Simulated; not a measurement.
# Al2W2O8, a composed functional: a self-consistent calculation at fixed positions

Program: an electronic-structure code (development build), plane waves with its own PAW datasets. The cell is strained, with displaced atoms. It was generated, and needn't be a real material.

## Input

Lengths are in Å, energies in eV and positions fractional. Keys for the starting density, mixing and convergence are left out.

```yaml
crystal:
  lattice:
    - [4.465087, 2.932419, -0.152338]
    - [4.350352, -2.75003, -0.006594]
    - [0.255893, 0.119564, -4.631621]
  atoms:
    - { symbol: Al, position: [0.261442, 0.293179, 0.529624] }
    - { symbol: Al, position: [0.748564, 0.759472, 0.477662] }
    - { symbol: W, position: [0.751734, 0.222757, 0.008631] }
    - { symbol: W, position: [0.221315, 0.761599, 0.002136] }
    - { symbol: O, position: [0.409587, 0.910928, 0.673741] }
    - { symbol: O, position: [0.061629, 0.633338, 0.336331] }
    - { symbol: O, position: [0.558546, 0.133213, 0.281495] }
    - { symbol: O, position: [0.926002, 0.374842, 0.729169] }
    - { symbol: O, position: [0.098349, 0.138078, 0.20546] }
    - { symbol: O, position: [0.89582, 0.902138, 0.780768] }
    - { symbol: O, position: [0.406244, 0.405624, 0.79818] }
    - { symbol: O, position: [0.632261, 0.591725, 0.175065] }
kpoints:
  mp_grid: { grid: [4, 4, 4], shift: [0.0, 0.5, 0.0] }
magnetization:
  spin_polarized: false
scf:
  occupations: { method: fermi_dirac }
  lower_state_search: "off"
hamiltonian:
  pseudopotentials: { kind: paw }
  xc: { exchange: r2scan, correlation: pbesol }
basis:
  ecutwfc: 500
```

## Result

- Free energy: -26472.6632 eV per cell, -2206.0553 eV per atom (its zero depends on the PAW datasets)
- Energy extrapolated to zero smearing: -26472.6609 eV per cell
- Valence electrons: 82
- k-points at the start of the run: 32
- Spin: not polarised

Electrons near each atom are the smooth valence density's integral over a sphere (radii in Å: Al 1.40, W 1.40, O 0.95). The spheres may overlap, only waves up to 11 Å⁻¹ are summed, and the values aren't ionic charges.

| Atom | Electrons |
|---|---|
| Al 1 | 4.31 |
| Al 2 | 4.27 |
| W 3 | 14.18 |
| W 4 | 13.03 |
| O 5 | 5.89 |
| O 6 | 6.04 |
| O 7 | 6.08 |
| O 8 | 5.94 |
| O 9 | 5.80 |
| O 10 | 5.97 |
| O 11 | 5.99 |
| O 12 | 5.87 |

Long-wave Fourier components of the smooth valence density, as its integral over the cell times exp(-iG·r), in electrons:

| h k l | d, Å | Re | Im |
|---|---|---|---|
| 1 0 0 | 4.851 | 2.74 | 0.74 |
| 0 1 0 | 4.687 | 1.87 | -1.86 |
| 0 0 1 | 4.622 | 17.1 | 0.11 |
| 1 1 0 | 4.394 | 14.3 | 2.40 |
| 1 0 1 | 3.492 | 1.80 | 2.60 |
| 1 1 1 | 3.305 | 19.5 | 1.16 |
| 0 1 -1 | 3.296 | 1.01 | -2.23 |
| 0 1 1 | 3.286 | -0.45 | -1.56 |
| 1 0 -1 | 3.217 | -0.39 | 2.03 |
| 1 1 -1 | 3.076 | 19.7 | -1.11 |
| 1 -1 0 | 2.837 | -11.7 | -2.84 |
| 2 1 0 | 2.644 | 1.12 | -0.19 |
| 1 2 0 | 2.564 | -1.16 | 0.67 |
| 1 -1 1 | 2.473 | -6.22 | 0.82 |

This state isn't known to be the ground state.
